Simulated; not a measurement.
# P2Cu3Na3, BLYP: a self-consistent calculation at fixed positions

Program: an electronic-structure code (development build), plane waves with its own PAW datasets. The cell is a known structure type with other elements put in, at an estimated volume. It was generated, and needn't be a real material.

## Input

Lengths are in Å, energies in eV and positions fractional. Keys for the starting density, mixing and convergence are left out.

```yaml
crystal:
  lattice:
    - [2.605003, 4.511993, 0.0]
    - [-2.605003, 4.511993, 0.0]
    - [0.0, -3.007995, 6.051012]
  atoms:
    - { symbol: P, position: [0.7434, 0.7434, 0.2302] }
    - { symbol: P, position: [0.2566, 0.2566, 0.7698] }
    - { symbol: Cu, position: [0.5, 0.5, 0.0] }
    - { symbol: Cu, position: [0.0, 0.5, 0.0] }
    - { symbol: Cu, position: [0.5, 0.0, 0.0] }
    - { symbol: Na, position: [0.5, 0.5, 0.5] }
    - { symbol: Na, position: [0.0925, 0.0925, 0.2775] }
    - { symbol: Na, position: [0.9075, 0.9075, 0.7225] }
kpoints:
  mp_grid: { grid: [4, 4, 3], shift: [0.0, 0.0, 0.5] }
magnetization:
  spin_polarized: false
scf:
  occupations: { method: fermi_dirac }
  lower_state_search: "off"
hamiltonian:
  pseudopotentials: { kind: paw }
  xc: blyp
basis:
  ecutwfc: 420
```

## Result

- Free energy: -25891.8475 eV per cell, -3236.4809 eV per atom (its zero depends on the PAW datasets)
- Energy extrapolated to zero smearing: -25891.8446 eV per cell
- Valence electrons: 94
- k-points at the start of the run: 17
- Spin: not polarised

Electrons near each atom are the smooth valence density's integral over a sphere (radii in Å: P 1.39, Cu 1.40, Na 1.40). The spheres may overlap, only waves up to 11 Å⁻¹ are summed, and the values aren't ionic charges.

| Atom | Electrons |
|---|---|
| P 1 | 5.46 |
| P 2 | 5.46 |
| Cu 3 | 19.21 |
| Cu 4 | 19.21 |
| Cu 5 | 19.21 |
| Na 6 | 8.16 |
| Na 7 | 8.33 |
| Na 8 | 8.33 |

Long-wave Fourier components of the smooth valence density, as its integral over the cell times exp(-iG·r), in electrons:

| h k l | d, Å | Re | Im |
|---|---|---|---|
| 0 0 1 | 6.051 | 43.1 | 0.00 |
| 0 1 0 | 4.379 | -11.7 | 0.00 |
| 1 0 0 | 4.379 | -11.7 | 0.00 |
| 1 1 -1 | 4.379 | -11.7 | 0.00 |
| 0 1 -1 | 4.040 | -9.06 | 0.00 |
| 1 0 -1 | 4.040 | -9.06 | 0.00 |
| 1 1 0 | 4.040 | -9.06 | 0.00 |
| 0 1 1 | 3.200 | -13.3 | 0.00 |
| 1 0 1 | 3.200 | -13.3 | 0.00 |
| 1 1 -2 | 3.200 | -13.3 | 0.00 |
| 0 0 2 | 3.026 | 34.2 | 0.00 |
| 0 1 -2 | 2.829 | -33.8 | 0.00 |
| 1 0 -2 | 2.829 | -33.8 | 0.00 |
| 1 1 1 | 2.829 | -33.8 | 0.00 |

This state isn't known to be the ground state.
